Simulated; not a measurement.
# Ni4P8Ir, PBE +U: a self-consistent calculation at fixed positions

Program: an electronic-structure code (development build), plane waves with its own PAW datasets. The cell is a crystal's, with a point defect. It was generated, and needn't be a real material.

## Input

Lengths are in Å, energies in eV and positions fractional. Keys for the starting density, mixing and convergence are left out.

```yaml
crystal:
  lattice:
    - [5.000884, -0.080773, -0.083533]
    - [-0.139868, 5.775755, 2.995917]
    - [-0.093735, 0.023816, 5.94296]
  atoms:
    - { symbol: Ni, position: [0.997483, 0.958562, 0.96663], spin: 2.0 }
    - { symbol: Ni, position: [0.959692, 0.018487, 0.532062], spin: 2.0 }
    - { symbol: Ni, position: [0.532198, 0.497768, 0.008656], spin: 2.0 }
    - { symbol: Ni, position: [0.515776, 0.549123, 0.428056], spin: 2.0 }
    - { symbol: P, position: [0.179243, 0.370697, 0.323982], spin: 0.0 }
    - { symbol: P, position: [0.165367, 0.38439, 0.791512], spin: 0.0 }
    - { symbol: P, position: [0.855879, 0.650757, 0.197301], spin: 0.0 }
    - { symbol: P, position: [0.829726, 0.622931, 0.720722], spin: 0.0 }
    - { symbol: P, position: [0.73733, 0.150567, 0.142521], spin: 0.0 }
    - { symbol: P, position: [0.700006, 0.096147, 0.666499], spin: 0.0 }
    - { symbol: P, position: [0.375263, 0.855896, 0.373836], spin: 0.0 }
    - { symbol: P, position: [0.336692, 0.864245, 0.789872], spin: 0.0 }
    - { symbol: Ir, position: [0.603516, 0.924253, 0.039823], spin: 1.0 }
kpoints:
  mp_grid: { grid: [4, 3, 4], shift: [0.5, 0.0, 0.5] }
magnetization:
  spin_polarized: true
scf:
  occupations: { method: fermi_dirac, width: 0.0322 }
  lower_state_search: "off"
hamiltonian:
  pseudopotentials: { kind: paw }
  xc: pbe
  hubbard: { projectors: atomic, sites: [{ species: Ni, l: d, u_eff: 6.95 }] }
total_charge: -2
basis:
  ecutwfc: 420
```

## Result

- Free energy: -41291.8467 eV per cell, -3176.2959 eV per atom (its zero depends on the PAW datasets)
- Energy extrapolated to zero smearing: -41291.8350 eV per cell
- Valence electrons: 131
- k-points at the start of the run: 24
- Spin: collinear, with every site's spin moment under 0.01 μB

Electrons near each atom are the smooth valence density's integral over a sphere (radii in Å: Ni 1.38, P 1.39, Ir 1.40). The spheres may overlap, only waves up to 11 Å⁻¹ are summed, and the values aren't ionic charges.

| Atom | Electrons |
|---|---|
| Ni 1 | 19.53 |
| Ni 2 | 18.97 |
| Ni 3 | 18.41 |
| Ni 4 | 18.70 |
| P 5 | 4.74 |
| P 6 | 4.61 |
| P 7 | 6.16 |
| P 8 | 4.89 |
| P 9 | 5.89 |
| P 10 | 7.02 |
| P 11 | 5.31 |
| P 12 | 5.50 |
| Ir 13 | 18.33 |

Long-wave Fourier components of the smooth valence density, as its integral over the cell times exp(-iG·r), in electrons:

| h k l | d, Å | Re | Im |
|---|---|---|---|
| 0 1 0 | 5.761 | 12.8 | 14.8 |
| 0 1 1 | 5.296 | 10.9 | 18.3 |
| 0 0 1 | 5.264 | 13.9 | -3.25 |
| 1 0 0 | 4.997 | -9.68 | 18.5 |
| 1 -1 0 | 3.836 | 46.3 | 15.5 |
| 1 1 0 | 3.716 | 39.9 | -0.40 |
| 1 -1 -1 | 3.716 | -5.93 | -4.38 |
| 1 0 -1 | 3.650 | -10.7 | -8.11 |
| 1 0 1 | 3.599 | -6.24 | 21.7 |
| 1 1 1 | 3.558 | -11.3 | 8.88 |
| 0 2 1 | 3.236 | 5.12 | 24.8 |
| 0 1 -1 | 3.215 | 4.07 | -5.17 |
| 0 1 2 | 2.970 | 7.89 | -6.86 |
| 0 2 0 | 2.881 | 53.8 | 4.16 |

This state isn't known to be the ground state.
